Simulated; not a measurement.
# Sb2P2O10, PBE: a self-consistent calculation at fixed positions

Program: an electronic-structure code (development build), plane waves with its own PAW datasets. The cell is a slab in vacuum. It was generated, and needn't be a real material.

## Input

Lengths are in Å, energies in eV and positions fractional. Keys for the starting density, mixing and convergence are left out.

```yaml
crystal:
  lattice:
    - [5.438254, 0.0, 0.0]
    - [-1.770124, 7.020782, 0.0]
    - [0.0, 0.0, 20.76662259]
  atoms:
    - { symbol: Sb, position: [0.142059, 0.129554, 0.49908737] }
    - { symbol: Sb, position: [0.155326, 0.65283, 0.49985106] }
    - { symbol: P, position: [0.707869, 0.802067, 0.42541608] }
    - { symbol: P, position: [0.576877, 0.481504, 0.57615795] }
    - { symbol: O, position: [0.35568, 0.599253, 0.57560884] }
    - { symbol: O, position: [0.495517, 0.30179, 0.52894787] }
    - { symbol: O, position: [0.921924, 0.681406, 0.42577793] }
    - { symbol: O, position: [0.786632, 0.972513, 0.46703644] }
    - { symbol: O, position: [0.434228, 0.661659, 0.4403973] }
    - { symbol: O, position: [0.992314, 0.151292, 0.58770124] }
    - { symbol: O, position: [0.842068, 0.60925, 0.5601858] }
    - { symbol: O, position: [0.297626, 0.125902, 0.41229876] }
    - { symbol: O, position: [0.238197, 0.914906, 0.52325152] }
    - { symbol: O, position: [0.023695, 0.355498, 0.47907953] }
kpoints:
  mp_grid: { grid: [4, 3, 1], shift: [0.5, 0.0, 0.0] }
magnetization:
  spin_polarized: false
scf:
  occupations: { method: fermi_dirac }
hamiltonian:
  pseudopotentials: { kind: paw }
  xc: pbe
basis:
  ecutwfc: 420
```

## Result

- Free energy: -20142.8118 eV per cell, -1438.7723 eV per atom (its zero depends on the PAW datasets)
- Energy extrapolated to zero smearing: -20142.6337 eV per cell
- Valence electrons: 100
- k-points at the start of the run: 6
- Spin: not polarised

Electrons near each atom are the smooth valence density's integral over a sphere (radii in Å: Sb 1.40, P 1.39, O 0.95). The spheres may overlap, only waves up to 11 Å⁻¹ are summed, and the values aren't ionic charges.

| Atom | Electrons |
|---|---|
| Sb 1 | 13.94 |
| Sb 2 | 13.70 |
| P 3 | 7.72 |
| P 4 | 7.32 |
| O 5 | 5.79 |
| O 6 | 5.76 |
| O 7 | 5.79 |
| O 8 | 5.92 |
| O 9 | 5.84 |
| O 10 | 5.38 |
| O 11 | 5.85 |
| O 12 | 5.42 |
| O 13 | 5.85 |
| O 14 | 5.62 |

Long-wave Fourier components of the smooth valence density, as the integral over the cell of the density times exp(-iG·r), in electrons:

| h k l | d, Å | Re | Im |
|---|---|---|---|
| 0 0 1 | 20.767 | -93.5 | -0.05 |
| 0 0 2 | 10.383 | 76.1 | 0.15 |
| 0 1 0 | 7.021 | -2.88 | 6.38 |
| 0 0 3 | 6.922 | -52.7 | -0.32 |
| 0 1 1 | 6.651 | 5.85 | -10.3 |
| 0 1 -1 | 6.651 | -0.90 | -1.39 |
| 0 1 2 | 5.816 | -7.12 | 11.9 |
| 0 1 -2 | 5.816 | 4.48 | -3.35 |
| 1 0 0 | 5.273 | 15.4 | -20.0 |
| 0 0 4 | 5.192 | 29.4 | 0.51 |
| 1 0 1 | 5.111 | -14.9 | 19.7 |
| 1 0 -1 | 5.111 | -15.3 | 19.5 |
| 0 1 3 | 4.929 | 6.23 | -10.6 |
| 0 1 -3 | 4.929 | -7.14 | 6.93 |

This state isn't known to be the ground state.
